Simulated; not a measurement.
# Al4O8H4, r2SCAN: a self-consistent calculation at fixed positions

Program: an electronic-structure code (development build), plane waves with its own PAW datasets. The cell is strained, with displaced atoms. It was generated, and needn't be a real material.

## Input

Lengths are in Å, energies in eV and positions fractional. Keys for the starting density, mixing and convergence are left out.

```yaml
crystal:
  lattice:
    - [4.496855, 0.073513, 0.005145]
    - [0.157448, 9.789931, -0.004732]
    - [0.003327, -0.001428, 2.924744]
  atoms:
    - { symbol: Al, position: [0.052214, 0.85143, 0.75772] }
    - { symbol: Al, position: [0.936874, 0.142466, 0.247052] }
    - { symbol: Al, position: [0.551809, 0.647289, 0.243205] }
    - { symbol: Al, position: [0.462114, 0.364414, 0.753178] }
    - { symbol: O, position: [0.710324, 0.199637, 0.759951] }
    - { symbol: O, position: [0.30062, 0.806617, 0.266639] }
    - { symbol: O, position: [0.21395, 0.303002, 0.247915] }
    - { symbol: O, position: [0.787436, 0.703439, 0.747107] }
    - { symbol: O, position: [0.205426, 0.049061, 0.743389] }
    - { symbol: O, position: [0.802281, 0.950146, 0.253191] }
    - { symbol: O, position: [0.716852, 0.439444, 0.252803] }
    - { symbol: O, position: [0.277652, 0.554961, 0.764377] }
    - { symbol: H, position: [0.410788, 0.091764, 0.759773] }
    - { symbol: H, position: [0.602905, 0.910199, 0.254631] }
    - { symbol: H, position: [0.902644, 0.409164, 0.269941] }
    - { symbol: H, position: [0.096183, 0.588366, 0.737151] }
kpoints:
  mp_grid: { grid: [4, 2, 6], shift: [0.5, 0.0, 0.0] }
magnetization:
  spin_polarized: false
scf:
  occupations: { method: gaussian, width: 0.0173 }
  lower_state_search: "off"
hamiltonian:
  pseudopotentials: { kind: paw }
  xc: r2scan
basis:
  ecutwfc: 500
```

## Result

- Free energy: -6791.1793 eV per cell, -424.4487 eV per atom (its zero depends on the PAW datasets)
- Energy extrapolated to zero smearing: -6791.1793 eV per cell
- Valence electrons: 64
- k-points at the start of the run: 24
- Spin: not polarised

Electrons near each atom are the smooth valence density's integral over a sphere (radii in Å: Al 1.40, O 0.95, H 0.66). The spheres may overlap, only waves up to 11 Å⁻¹ are summed, and the values aren't ionic charges.

| Atom | Electrons |
|---|---|
| Al 1 | 3.23 |
| Al 2 | 3.18 |
| Al 3 | 3.04 |
| Al 4 | 3.13 |
| O 5 | 5.88 |
| O 6 | 5.88 |
| O 7 | 5.81 |
| O 8 | 5.86 |
| O 9 | 5.91 |
| O 10 | 5.96 |
| O 11 | 6.05 |
| O 12 | 6.04 |
| H 13 | 0.91 |
| H 14 | 1.00 |
| H 15 | 1.32 |
| H 16 | 1.34 |

Long-wave Fourier components of the smooth valence density, as the integral over the cell of the density times exp(-iG·r), in electrons:

| h k l | d, Å | Re | Im |
|---|---|---|---|
| 0 1 0 | 9.786 | 0.41 | -0.08 |
| 0 2 0 | 4.893 | -0.68 | 1.08 |
| 1 0 0 | 4.495 | 0.58 | 0.12 |
| 1 1 0 | 4.136 | 4.25 | 0.08 |
| 1 -1 0 | 4.035 | 3.18 | 0.18 |
| 1 2 0 | 3.365 | 0.66 | -1.12 |
| 0 3 0 | 3.262 | 0.86 | -0.35 |
| 1 -2 0 | 3.258 | 1.97 | -0.61 |
| 0 0 1 | 2.925 | -0.19 | 0.01 |
| 0 1 -1 | 2.803 | -0.02 | -0.59 |
| 0 1 1 | 2.801 | -1.04 | -0.69 |
| 1 3 0 | 2.682 | 6.58 | 0.50 |
| 1 -3 0 | 2.600 | 3.78 | -0.11 |
| 0 2 -1 | 2.512 | -20.5 | -0.43 |

This state isn't known to be the ground state.
